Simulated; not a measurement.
# Li2Mn2O4, r2SCAN: a self-consistent calculation at fixed positions

Program: an electronic-structure code (development build), plane waves with its own PAW datasets. The cell matches entry 1514015 of the Crystallography Open Database, at 1.030 times its volume per atom.

## Input

Lengths are in Å, energies in eV and positions fractional. Keys for the starting density, mixing and convergence are left out.

```yaml
crystal:
  lattice:
    - [4.62495717, 0.0, 0.0]
    - [0.0, 5.81212545, 0.0]
    - [0.0, 0.0, 2.83849866]
  atoms:
    - { symbol: Li, position: [0.25, 0.111, 0.25] }
    - { symbol: Li, position: [0.75, 0.889, 0.75] }
    - { symbol: Mn, position: [0.25, 0.6324, 0.25] }
    - { symbol: Mn, position: [0.75, 0.3676, 0.75] }
    - { symbol: O, position: [0.75, 0.1406, 0.25] }
    - { symbol: O, position: [0.25, 0.8594, 0.75] }
    - { symbol: O, position: [0.75, 0.5993, 0.25] }
    - { symbol: O, position: [0.25, 0.4007, 0.75] }
kpoints:
  mp_grid: { grid: [4, 3, 6], shift: [0.0, 0.0, 0.0] }
magnetization:
  spin_polarized: false
scf:
  occupations: { method: fermi_dirac }
  lower_state_search: "off"
hamiltonian:
  pseudopotentials: { kind: paw }
  xc: r2scan
basis:
  ecutwfc: 500
```

## Result

- Free energy: -10494.3875 eV per cell, -1311.7984 eV per atom (its zero depends on the PAW datasets)
- Energy extrapolated to zero smearing: -10494.2216 eV per cell
- Valence electrons: 60
- k-points at the start of the run: 24
- Spin: not polarised

Electrons near each atom are the smooth valence density's integral over a sphere (radii in Å: Li 1.40, Mn 1.40, O 0.95). The spheres may overlap, only waves up to 11 Å⁻¹ are summed, and the values aren't ionic charges.

| Atom | Electrons |
|---|---|
| Li 1 | 3.15 |
| Li 2 | 3.15 |
| Mn 3 | 15.05 |
| Mn 4 | 15.05 |
| O 5 | 5.71 |
| O 6 | 5.71 |
| O 7 | 5.70 |
| O 8 | 5.70 |

Long-wave Fourier components of the smooth valence density, as its integral over the cell times exp(-iG·r), in electrons:

| h k l | d, Å | Re | Im |
|---|---|---|---|
| 0 1 0 | 5.812 | -15.9 | 0.00 |
| 1 1 0 | 3.619 | 16.0 | 0.00 |
| 1 -1 0 | 3.619 | -16.0 | 0.00 |
| 0 2 0 | 2.906 | -0.16 | 0.00 |
| 0 1 1 | 2.551 | 9.93 | 0.00 |
| 0 1 -1 | 2.551 | -9.93 | 0.00 |
| 1 2 0 | 2.461 | -6.38 | 0.00 |
| 1 -2 0 | 2.461 | 6.38 | 0.00 |
| 1 0 1 | 2.419 | -5.98 | 0.00 |
| 1 0 -1 | 2.419 | 5.98 | 0.00 |
| 2 0 0 | 2.312 | -34.9 | 0.00 |
| 1 1 1 | 2.233 | 7.59 | 0.00 |
| 1 1 -1 | 2.233 | -7.59 | 0.00 |
| 1 -1 1 | 2.233 | 7.59 | 0.00 |

This state isn't known to be the ground state.
